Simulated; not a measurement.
# Er4Cl5, PBE: a self-consistent calculation at fixed positions

Program: an electronic-structure code (development build), plane waves with its own PAW datasets. The cell is a known structure type with other elements put in, at an estimated volume. It was generated, and needn't be a real material.

## Input

Lengths are in Å, energies in eV and positions fractional. Keys for the starting density, mixing and convergence are left out.

```yaml
crystal:
  lattice:
    - [0.0, 3.578558, 0.0]
    - [8.253856, -1.789279, 0.0]
    - [1.708821, 0.0, -7.360661]
  atoms:
    - { symbol: Er, position: [0.6388, 0.2776, 0.9288] }
    - { symbol: Er, position: [0.3612, 0.7224, 0.0712] }
    - { symbol: Er, position: [0.0001, 0.0002, 0.1979] }
    - { symbol: Er, position: [0.9999, 0.9998, 0.8021] }
    - { symbol: Cl, position: [0.5, 0.0, 0.5] }
    - { symbol: Cl, position: [0.1722, 0.3444, 0.1755] }
    - { symbol: Cl, position: [0.8278, 0.6556, 0.8245] }
    - { symbol: Cl, position: [0.1678, 0.3356, 0.6553] }
    - { symbol: Cl, position: [0.8322, 0.6644, 0.3447] }
kpoints:
  mp_grid: { grid: [5, 3, 3], shift: [0.5, 0.0, 0.0] }
magnetization:
  spin_polarized: false
scf:
  occupations: { method: fermi_dirac, width: 0.0469 }
  lower_state_search: "off"
hamiltonian:
  pseudopotentials: { kind: paw }
  xc: pbe
basis:
  ecutwfc: 420
```

## Result

- Free energy: -53755.2270 eV per cell, -5972.8030 eV per atom (its zero depends on the PAW datasets)
- Energy extrapolated to zero smearing: -53754.8505 eV per cell
- Valence electrons: 123
- k-points at the start of the run: 23
- Spin: not polarised

Electrons near each atom are the smooth valence density's integral over a sphere (radii in Å: Er 1.40, Cl 1.28). The spheres may overlap, only waves up to 11 Å⁻¹ are summed, and the values aren't ionic charges.

| Atom | Electrons |
|---|---|
| Er 1 | 20.15 |
| Er 2 | 20.15 |
| Er 3 | 20.15 |
| Er 4 | 20.15 |
| Cl 5 | 6.25 |
| Cl 6 | 6.27 |
| Cl 7 | 6.27 |
| Cl 8 | 6.26 |
| Cl 9 | 6.26 |

Long-wave Fourier components of the smooth valence density, as its integral over the cell times exp(-iG·r), in electrons:

| h k l | d, Å | Re | Im |
|---|---|---|---|
| 0 1 0 | 8.040 | 26.6 | 0.00 |
| 0 0 1 | 7.361 | 41.7 | 0.00 |
| 0 1 1 | 6.168 | 17.4 | 0.00 |
| 0 1 -1 | 4.905 | -13.9 | 0.00 |
| 0 2 0 | 4.020 | -1.33 | 0.00 |
| 0 2 1 | 3.921 | -25.4 | 0.00 |
| 0 0 2 | 3.680 | -9.15 | 0.00 |
| 0 1 2 | 3.676 | -7.88 | 0.00 |
| 1 0 0 | 3.493 | 15.2 | 0.00 |
| 1 -1 0 | 3.493 | 15.2 | 0.00 |
| 0 2 -1 | 3.234 | -15.3 | 0.00 |
| 1 0 1 | 3.218 | -15.0 | 0.00 |
| 1 -1 -1 | 3.218 | -15.0 | 0.00 |
| 1 0 -1 | 3.097 | 5.83 | 0.00 |

This state isn't known to be the ground state.
